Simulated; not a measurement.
# Ru2Ge2Pr, a composed functional: a self-consistent calculation at fixed positions

Program: an electronic-structure code (development build), plane waves with its own PAW datasets. The cell is a known structure type with other elements put in, at an estimated volume. It was generated, and needn't be a real material.

## Input

Lengths are in Å, energies in eV and positions fractional. Keys for the starting density, mixing and convergence are left out.

```yaml
crystal:
  lattice:
    - [0.0, 4.22766101, 0.0]
    - [4.22766101, 0.0, 0.0]
    - [2.11383001, 2.11383001, -4.91574604]
  atoms:
    - { symbol: Ru, position: [0.75, 0.25, 0.5] }
    - { symbol: Ru, position: [0.25, 0.75, 0.5] }
    - { symbol: Ge, position: [0.38, 0.38, 0.24] }
    - { symbol: Ge, position: [0.62, 0.62, 0.76] }
    - { symbol: Pr, position: [0.0, 0.0, 0.0] }
kpoints:
  mp_grid: { grid: [5, 5, 4], shift: [0.0, 0.0, 0.5] }
magnetization:
  spin_polarized: false
scf:
  occupations: { method: fermi_dirac }
  lower_state_search: "off"
hamiltonian:
  pseudopotentials: { kind: paw }
  xc: { exchange: { slater: 0.77, b88: 0.23 }, correlation: pbe }
basis:
  ecutwfc: 420
```

## Result

- Free energy: -26673.4221 eV per cell, -5334.6844 eV per atom (its zero depends on the PAW datasets)
- Energy extrapolated to zero smearing: -26673.2099 eV per cell
- Valence electrons: 73
- k-points at the start of the run: 30
- Spin: not polarised

Electrons near each atom are the smooth valence density's integral over a sphere (radii in Å: Ru 1.40, Ge 1.40, Pr 1.40). The spheres may overlap, only waves up to 11 Å⁻¹ are summed, and the values aren't ionic charges.

| Atom | Electrons |
|---|---|
| Ru 1 | 15.32 |
| Ru 2 | 15.32 |
| Ge 3 | 13.51 |
| Ge 4 | 13.51 |
| Pr 5 | 10.40 |

Long-wave Fourier components of the smooth valence density, as its integral over the cell times exp(-iG·r), in electrons:

| h k l | d, Å | Re | Im |
|---|---|---|---|
| 0 0 1 | 4.916 | -15.6 | 0.00 |
| 0 1 0 | 3.884 | -8.43 | 0.00 |
| 0 1 1 | 3.884 | -8.43 | 0.00 |
| 1 0 0 | 3.884 | -8.43 | 0.00 |
| 1 0 1 | 3.884 | -8.43 | 0.00 |
| 1 1 1 | 2.989 | 5.56 | 0.00 |
| 1 -1 0 | 2.989 | 5.56 | 0.00 |
| 0 1 2 | 2.590 | 15.6 | 0.00 |
| 0 1 -1 | 2.590 | 15.6 | 0.00 |
| 1 0 2 | 2.590 | 15.6 | 0.00 |
| 1 0 -1 | 2.590 | 15.6 | 0.00 |
| 1 1 0 | 2.554 | 21.5 | 0.00 |
| 1 1 2 | 2.554 | 21.5 | 0.00 |
| 1 -1 1 | 2.554 | 21.5 | 0.00 |

This state isn't known to be the ground state.
